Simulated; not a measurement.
# FeLi11F12, r2SCAN: a self-consistent calculation at fixed positions

Program: an electronic-structure code (development build), plane waves with its own PAW datasets. The cell is a crystal's, with a point defect. It was generated, and needn't be a real material.

## Input

Lengths are in Å, energies in eV and positions fractional. Keys for the starting density, mixing and convergence are left out.

```yaml
crystal:
  lattice:
    - [0.0, 4.04930388, 4.04930388]
    - [4.04930388, 0.0, 4.04930388]
    - [6.07395583, 6.07395583, 0.0]
  atoms:
    - { symbol: Fe, position: [0.0, 0.0, 0.0], spin: -3.93 }
    - { symbol: Li, position: [0.0, 0.0, 0.333333333], spin: 0.6 }
    - { symbol: Li, position: [0.0, 0.0, 0.666666667], spin: 0.6 }
    - { symbol: Li, position: [0.0, 0.5, 0.0], spin: 0.6 }
    - { symbol: Li, position: [0.0, 0.5, 0.333333333], spin: 0.6 }
    - { symbol: Li, position: [0.0, 0.5, 0.666666667], spin: 0.6 }
    - { symbol: Li, position: [0.5, 0.0, 0.0], spin: 0.6 }
    - { symbol: Li, position: [0.5, 0.0, 0.333333333], spin: 0.6 }
    - { symbol: Li, position: [0.5, 0.0, 0.666666667], spin: 0.6 }
    - { symbol: Li, position: [0.5, 0.5, 0.0], spin: 0.6 }
    - { symbol: Li, position: [0.5, 0.5, 0.333333333], spin: 0.6 }
    - { symbol: Li, position: [0.5, 0.5, 0.666666667], spin: 0.6 }
    - { symbol: F, position: [0.25, 0.25, 0.166666667], spin: 0.6 }
    - { symbol: F, position: [0.25, 0.25, 0.5], spin: 0.6 }
    - { symbol: F, position: [0.245300685, 0.245300685, 0.83646621], spin: 0.6 }
    - { symbol: F, position: [0.245300685, 0.754699315, 0.16353379], spin: 0.6 }
    - { symbol: F, position: [0.25, 0.75, 0.5], spin: 0.6 }
    - { symbol: F, position: [0.245300685, 0.754699315, 0.83646621], spin: 0.6 }
    - { symbol: F, position: [0.754699315, 0.245300685, 0.16353379], spin: 0.6 }
    - { symbol: F, position: [0.75, 0.25, 0.5], spin: 0.6 }
    - { symbol: F, position: [0.754699315, 0.245300685, 0.83646621], spin: 0.6 }
    - { symbol: F, position: [0.754699315, 0.754699315, 0.16353379], spin: 0.6 }
    - { symbol: F, position: [0.75, 0.75, 0.5], spin: 0.6 }
    - { symbol: F, position: [0.75, 0.75, 0.833333333], spin: 0.6 }
kpoints:
  mp_grid: { grid: [4, 4, 3], shift: [0.5, 0.5, 0.0] }
magnetization:
  spin_polarized: true
scf:
  occupations: { method: fermi_dirac }
  lower_state_search: "off"
hamiltonian:
  pseudopotentials: { kind: paw }
  xc: r2scan
basis:
  ecutwfc: 500
total_charge: 2
```

## Result

- Free energy: -16507.6198 eV per cell, -687.8175 eV per atom (its zero depends on the PAW datasets)
- Valence electrons: 131
- Spin: collinear
- Total spin moment of the cell: about -5.0 μB

Electrons near each atom are the smooth valence density's integral over a sphere (radii in Å: Fe 1.40, Li 1.40, F 0.96). The spheres may overlap, only waves up to 11 Å⁻¹ are summed, and the values aren't ionic charges. The spin moments are the program's own, from other spheres that don't overlap.

| Atom | Electrons | Spin moment, μB |
|---|---|---|
| Fe 1 | 15.56 | -4.07 |
| Li 2 | 3.48 | 0.00 |
| Li 3 | 3.48 | 0.00 |
| Li 4 | 3.49 | 0.00 |
| Li 5 | 3.48 | 0.00 |
| Li 6 | 3.48 | 0.00 |
| Li 7 | 3.49 | 0.00 |
| Li 8 | 3.48 | 0.00 |
| Li 9 | 3.48 | 0.00 |
| Li 10 | 3.50 | 0.00 |
| Li 11 | 3.33 | 0.00 |
| Li 12 | 3.33 | 0.00 |
| F 13 | 6.76 | 0.00 |
| F 14 | 6.76 | 0.00 |
| F 15 | 6.76 | -0.10 |
| F 16 | 6.76 | -0.10 |
| F 17 | 6.76 | 0.00 |
| F 18 | 6.76 | -0.10 |
| F 19 | 6.76 | -0.10 |
| F 20 | 6.76 | 0.00 |
| F 21 | 6.76 | -0.10 |
| F 22 | 6.76 | -0.10 |
| F 23 | 6.76 | 0.00 |
| F 24 | 6.76 | 0.00 |

Long-wave Fourier components of the smooth valence density, as its integral over the cell times exp(-iG·r), in electrons:

| h k l | d, Å | Re | Im |
|---|---|---|---|
| 0 0 1 | 7.014 | 12.2 | 0.00 |
| 1 1 1 | 4.959 | 11.9 | 0.00 |
| 1 0 1 | 4.676 | 11.2 | 0.00 |
| 0 1 1 | 4.676 | 11.2 | 0.00 |
| 0 1 0 | 4.676 | 12.1 | 0.00 |
| 1 0 0 | 4.676 | 12.1 | 0.00 |
| 1 1 2 | 4.049 | 11.7 | 0.00 |
| 1 1 0 | 4.049 | 10.2 | 0.00 |
| 0 0 2 | 3.507 | 11.6 | 0.00 |
| 1 0 2 | 3.402 | 9.30 | 0.00 |
| 0 1 2 | 3.402 | 9.30 | 0.00 |
| 0 1 -1 | 3.402 | 10.6 | 0.00 |
| 1 0 -1 | 3.402 | 10.6 | 0.00 |
| 1 1 3 | 2.863 | 9.10 | 0.00 |

This state isn't known to be the ground state.
